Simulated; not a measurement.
# GdCd, a composed functional +U: a self-consistent calculation at fixed positions

Program: an electronic-structure code (development build), plane waves with its own PAW datasets. The cell is a known structure type with other elements put in, then strained and with its atoms displaced. It was generated, and needn't be a real material.

## Input

Lengths are in Å, energies in eV and positions fractional. Keys for the starting density, mixing and convergence are left out.

```yaml
crystal:
  lattice:
    - [3.860541, 0.091709, 0.014367]
    - [0.091709, 3.83349, 0.09969]
    - [0.014367, 0.09969, 3.658203]
  atoms:
    - { symbol: Gd, position: [0.003207, 0.002168, 0.004385] }
    - { symbol: Cd, position: [0.508789, 0.493476, 0.506575] }
kpoints:
  mp_grid: { grid: [5, 5, 5], shift: [0.5, 0.0, 0.0] }
magnetization:
  spin_polarized: false
scf:
  occupations: { method: fermi_dirac }
hamiltonian:
  pseudopotentials: { kind: paw }
  xc:
    exchange: { pbe: { weight: 1.0, kappa: 1.26, mu: 0.2694 } }
    correlation: { pbe: { weight: 1.0, beta: 0.0418 } }
  hubbard:
    projectors: all-electron-ortho-atomic
    sites: [{ species: Gd, l: f, u: 6.13, j: 0.76 }]
basis:
  ecutwfc: 420
```

## Result

- Free energy: -17724.7582 eV per cell, -8862.3791 eV per atom (its zero depends on the PAW datasets)
- Energy extrapolated to zero smearing: -17724.7400 eV per cell
- Valence electrons: 38
- k-points at the start of the run: 63
- Spin: not polarised

Electrons near each atom are the smooth valence density's integral over a sphere (radii in Å: Gd 1.40, Cd 1.40). The spheres may overlap, only waves up to 11 Å⁻¹ are summed, and the values aren't ionic charges.

| Atom | Electrons |
|---|---|
| Gd 1 | 15.96 |
| Cd 2 | 18.84 |

Eigenvalues of the Hubbard occupation matrices (for one spin):

- Gd 1 4f: 0.00 0.00 0.00 0.99 0.99 0.99 0.99

Long-wave Fourier components of the smooth valence density, as its integral over the cell times exp(-iG·r), in electrons:

| h k l | d, Å | Re | Im |
|---|---|---|---|
| 1 0 0 | 3.857 | -2.84 | 0.60 |
| 0 1 0 | 3.826 | -2.86 | -0.81 |
| 0 0 1 | 3.654 | -2.86 | 0.29 |
| 1 1 0 | 2.783 | 22.7 | -0.52 |
| 0 1 1 | 2.716 | 22.3 | -0.41 |
| 1 0 1 | 2.660 | 21.8 | -1.64 |
| 1 -1 0 | 2.654 | 21.8 | -1.24 |
| 1 0 -1 | 2.645 | 21.8 | -0.10 |
| 0 1 -1 | 2.575 | 21.2 | 1.11 |
| 1 1 1 | 2.261 | -2.45 | 0.09 |
| 1 -1 -1 | 2.182 | -2.42 | 0.72 |
| 1 1 -1 | 2.170 | -2.42 | -0.32 |
| 1 -1 1 | 2.115 | -2.32 | 1.09 |
| 2 0 0 | 1.929 | 15.1 | -1.23 |

This state isn't known to be the ground state.
